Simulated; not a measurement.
# Sr2O3CoSe3Y3, PBE: a self-consistent calculation at fixed positions

Program: an electronic-structure code (development build), plane waves with its own PAW datasets. The cell is a stack of two films. It was generated, and needn't be a real material.

## Input

Lengths are in Å, energies in eV and positions fractional. Keys for the starting density, mixing and convergence are left out.

```yaml
crystal:
  lattice:
    - [3.741734, -0.010302, -0.001893]
    - [-0.032034, -3.751889, 0.002465]
    - [-0.010139, -0.013084, 20.107059]
  atoms:
    - { symbol: Sr, position: [0.570481, 0.753524, 0.346611] }
    - { symbol: Sr, position: [0.554294, 0.740944, 0.129035] }
    - { symbol: O, position: [0.113868, 0.296016, 0.311554] }
    - { symbol: O, position: [0.004082, 0.193425, 0.163642] }
    - { symbol: Co, position: [0.056914, 0.245989, 0.237579] }
    - { symbol: O, position: [0.566698, 0.752811, 0.237283] }
    - { symbol: Se, position: [0.08203, 0.003505, 0.580874] }
    - { symbol: Se, position: [0.581487, 0.492235, 0.741079] }
    - { symbol: Se, position: [0.073922, 0.997337, 0.901137] }
    - { symbol: "Y", position: [0.574479, 0.48904, 0.579209] }
    - { symbol: "Y", position: [0.080342, 0.99286, 0.741491] }
    - { symbol: "Y", position: [0.572458, 0.495339, 0.900626] }
kpoints:
  mp_grid: { grid: [5, 5, 1], shift: [0.5, 0.0, 0.0] }
magnetization:
  spin_polarized: false
scf:
  occupations: { method: fermi_dirac }
  lower_state_search: "off"
hamiltonian:
  pseudopotentials: { kind: paw }
  xc: pbe
basis:
  ecutwfc: 420
```

## Result

- Free energy: -41876.9577 eV per cell, -3489.7465 eV per atom (its zero depends on the PAW datasets)
- Energy extrapolated to zero smearing: -41876.7465 eV per cell
- Valence electrons: 136
- k-points at the start of the run: 13
- Spin: not polarised

Electrons near each atom are the smooth valence density's integral over a sphere (radii in Å: Sr 1.40, O 0.95, Co 1.39, Se 1.40, Y 1.40). The spheres may overlap, only waves up to 11 Å⁻¹ are summed, and the values aren't ionic charges.

| Atom | Electrons |
|---|---|
| Sr 1 | 8.12 |
| Sr 2 | 8.14 |
| O 3 | 5.91 |
| O 4 | 5.92 |
| Co 5 | 19.28 |
| O 6 | 5.58 |
| Se 7 | 15.36 |
| Se 8 | 15.37 |
| Se 9 | 15.35 |
| Y 10 | 9.09 |
| Y 11 | 9.13 |
| Y 12 | 9.10 |

Long-wave Fourier components of the smooth valence density, as its integral over the cell times exp(-iG·r), in electrons:

| h k l | d, Å | Re | Im |
|---|---|---|---|
| 0 0 1 | 20.107 | 0.64 | 6.41 |
| 0 0 2 | 10.053 | -36.3 | -5.37 |
| 0 0 3 | 6.702 | -8.26 | 38.8 |
| 0 0 4 | 5.027 | -1.30 | -0.20 |
| 0 0 5 | 4.021 | -8.74 | 30.7 |
| 0 1 0 | 3.752 | 6.50 | -7.60 |
| 1 0 0 | 3.742 | 11.4 | -4.69 |
| 0 1 1 | 3.689 | -6.29 | 0.11 |
| 0 1 -1 | 3.687 | 8.70 | 0.03 |
| 1 0 -1 | 3.679 | 3.48 | 8.60 |
| 1 0 1 | 3.678 | -0.96 | -6.01 |
| 0 1 2 | 3.517 | 8.08 | 10.5 |
| 0 1 -2 | 3.514 | 12.8 | 12.5 |
| 1 0 -2 | 3.508 | -3.11 | -0.06 |

This state isn't known to be the ground state.
